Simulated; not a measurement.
# Te4Zn4Br4, r2SCAN with spin-orbit coupling: a self-consistent calculation at fixed positions

Program: an electronic-structure code (development build), plane waves with its own PAW datasets. The cell is a known structure type with other elements put in, at an estimated volume. It was generated, and needn't be a real material.

## Input

Lengths are in Å, energies in eV and positions fractional. Keys for the starting density, mixing and convergence are left out.

```yaml
crystal:
  lattice:
    - [6.933102, 0.0, 0.0]
    - [0.0, 7.147226, 0.0]
    - [3.285847, 0.0, 6.973587]
  atoms:
    - { symbol: Te, position: [0.7758, 0.1308, 0.4414] }
    - { symbol: Te, position: [0.7242, 0.6308, 0.0586] }
    - { symbol: Te, position: [0.2242, 0.8692, 0.5586] }
    - { symbol: Te, position: [0.2758, 0.3692, 0.9414] }
    - { symbol: Zn, position: [0.8575, 0.3006, 0.1181] }
    - { symbol: Zn, position: [0.6425, 0.8006, 0.3819] }
    - { symbol: Zn, position: [0.1425, 0.6994, 0.8819] }
    - { symbol: Zn, position: [0.3575, 0.1994, 0.6181] }
    - { symbol: Br, position: [0.767, 0.1026, 0.9163] }
    - { symbol: Br, position: [0.733, 0.6026, 0.5837] }
    - { symbol: Br, position: [0.233, 0.8974, 0.0837] }
    - { symbol: Br, position: [0.267, 0.3974, 0.4163] }
kpoints:
  mp_grid: { grid: [3, 3, 3], shift: [0.5, 0.0, 0.5] }
magnetization:
  noncollinear: true
  spin_orbit: true
scf:
  occupations: { method: fermi_dirac }
hamiltonian:
  pseudopotentials: { kind: paw_fr }
  xc: r2scan
basis:
  ecutwfc: 500
```

## Result

- Free energy: -52389.4918 eV per cell, -4365.7910 eV per atom (its zero depends on the PAW datasets)
- Energy extrapolated to zero smearing: -52389.3344 eV per cell
- Valence electrons: 140
- k-points at the start of the run: 10
- Spin: spinor wavefunctions, with every site's spin moment under 0.01 μB

Electrons near each atom are the smooth valence density's integral over a sphere (radii in Å: Te 1.40, Zn 1.40, Br 1.40). The spheres may overlap, only waves up to 11 Å⁻¹ are summed, and the values aren't ionic charges.

| Atom | Electrons |
|---|---|
| Te 1 | 14.08 |
| Te 2 | 14.08 |
| Te 3 | 14.08 |
| Te 4 | 14.08 |
| Zn 5 | 11.29 |
| Zn 6 | 11.29 |
| Zn 7 | 11.29 |
| Zn 8 | 11.29 |
| Br 9 | 6.06 |
| Br 10 | 6.06 |
| Br 11 | 6.06 |
| Br 12 | 6.06 |

Long-wave Fourier components of the smooth valence density, as its integral over the cell times exp(-iG·r), in electrons:

| h k l | d, Å | Re | Im |
|---|---|---|---|
| 1 0 1 | 6.144 | 44.5 | 0.00 |
| 0 1 1 | 4.991 | -27.8 | 0.00 |
| 0 1 -1 | 4.991 | -27.8 | 0.00 |
| 1 1 0 | 4.714 | -0.74 | 0.00 |
| 1 -1 0 | 4.714 | -0.74 | 0.00 |
| 1 1 1 | 4.659 | -19.0 | 0.00 |
| 1 -1 1 | 4.659 | 19.0 | 0.00 |
| 1 0 -1 | 3.908 | -15.6 | 0.00 |
| 0 2 0 | 3.574 | -28.3 | 0.00 |
| 0 0 2 | 3.487 | 41.5 | 0.00 |
| 1 1 -1 | 3.429 | 14.6 | 0.00 |
| 1 -1 -1 | 3.429 | -14.6 | 0.00 |
| 1 1 2 | 3.366 | -33.4 | 0.00 |
| 1 -1 2 | 3.366 | -33.4 | 0.00 |

This state isn't known to be the ground state.
